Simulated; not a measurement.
# Ni2Si6Y2, a composed functional: a self-consistent calculation at fixed positions

Program: an electronic-structure code (development build), plane waves with its own PAW datasets. The cell is strained, with displaced atoms. It was generated, and needn't be a real material.

## Input

Lengths are in Å, energies in eV and positions fractional. Keys for the starting density, mixing and convergence are left out.

```yaml
crystal:
  lattice:
    - [-3.98925, 0.013009, 0.012025]
    - [0.012805, -3.833171, 0.000714]
    - [-0.037826, 1.914689, 10.466456]
  atoms:
    - { symbol: Ni, position: [0.522524, 0.62702, 0.238958] }
    - { symbol: Si, position: [0.992459, 0.550638, 0.123343] }
    - { symbol: "Y", position: [0.008137, 0.16975, 0.338657] }
    - { symbol: Si, position: [0.497386, 0.071432, 0.117576] }
    - { symbol: Si, position: [0.494932, 0.287682, 0.577626] }
    - { symbol: Ni, position: [0.510217, 0.384969, 0.792594] }
    - { symbol: Si, position: [0.521585, 0.699278, 0.444509] }
    - { symbol: "Y", position: [0.022249, 0.80977, 0.646292] }
    - { symbol: Si, position: [0.998399, 0.429034, 0.885962] }
    - { symbol: Si, position: [0.488619, 0.906012, 0.883759] }
kpoints:
  mp_grid: { grid: [5, 5, 2], shift: [0.5, 0.5, 0.5] }
magnetization:
  spin_polarized: false
scf:
  occupations: { method: cold, width: 0.1054 }
  lower_state_search: "off"
hamiltonian:
  pseudopotentials: { kind: paw }
  xc: { exchange: pbe, correlation: pbe }
basis:
  ecutwfc: 420
```

## Result

- Free energy: -23197.7195 eV per cell, -2319.7719 eV per atom (its zero depends on the PAW datasets)
- Energy extrapolated to zero smearing: -23197.7178 eV per cell
- Valence electrons: 82
- k-points at the start of the run: 25
- Spin: not polarised

Electrons near each atom are the smooth valence density's integral over a sphere (radii in Å: Ni 1.38, Si 1.40, Y 1.40). The spheres may overlap, only waves up to 11 Å⁻¹ are summed, and the values aren't ionic charges.

| Atom | Electrons |
|---|---|
| Ni 1 | 18.37 |
| Si 2 | 3.50 |
| Y 3 | 9.00 |
| Si 4 | 3.49 |
| Si 5 | 3.74 |
| Ni 6 | 18.57 |
| Si 7 | 3.85 |
| Y 8 | 9.07 |
| Si 9 | 3.56 |
| Si 10 | 3.77 |

Long-wave Fourier components of the smooth valence density, as its integral over the cell times exp(-iG·r), in electrons:

| h k l | d, Å | Re | Im |
|---|---|---|---|
| 0 0 1 | 10.467 | -1.68 | -0.85 |
| 0 0 2 | 5.233 | -31.5 | 4.97 |
| 1 0 0 | 3.989 | -20.4 | 1.95 |
| 0 1 0 | 3.771 | -17.3 | 1.17 |
| 0 1 -1 | 3.770 | -17.6 | -1.47 |
| 1 0 1 | 3.735 | -7.36 | 0.60 |
| 1 0 -1 | 3.720 | -11.1 | 1.25 |
| 0 0 3 | 3.489 | -6.21 | 6.30 |
| 0 1 1 | 3.360 | 5.77 | -3.57 |
| 0 1 -2 | 3.359 | 2.98 | 2.75 |
| 1 0 2 | 3.182 | 19.4 | -7.71 |
| 1 0 -2 | 3.163 | 20.8 | 3.05 |
| 0 1 2 | 2.828 | 28.3 | -4.49 |
| 0 1 -3 | 2.827 | 29.3 | 5.70 |

This state isn't known to be the ground state.
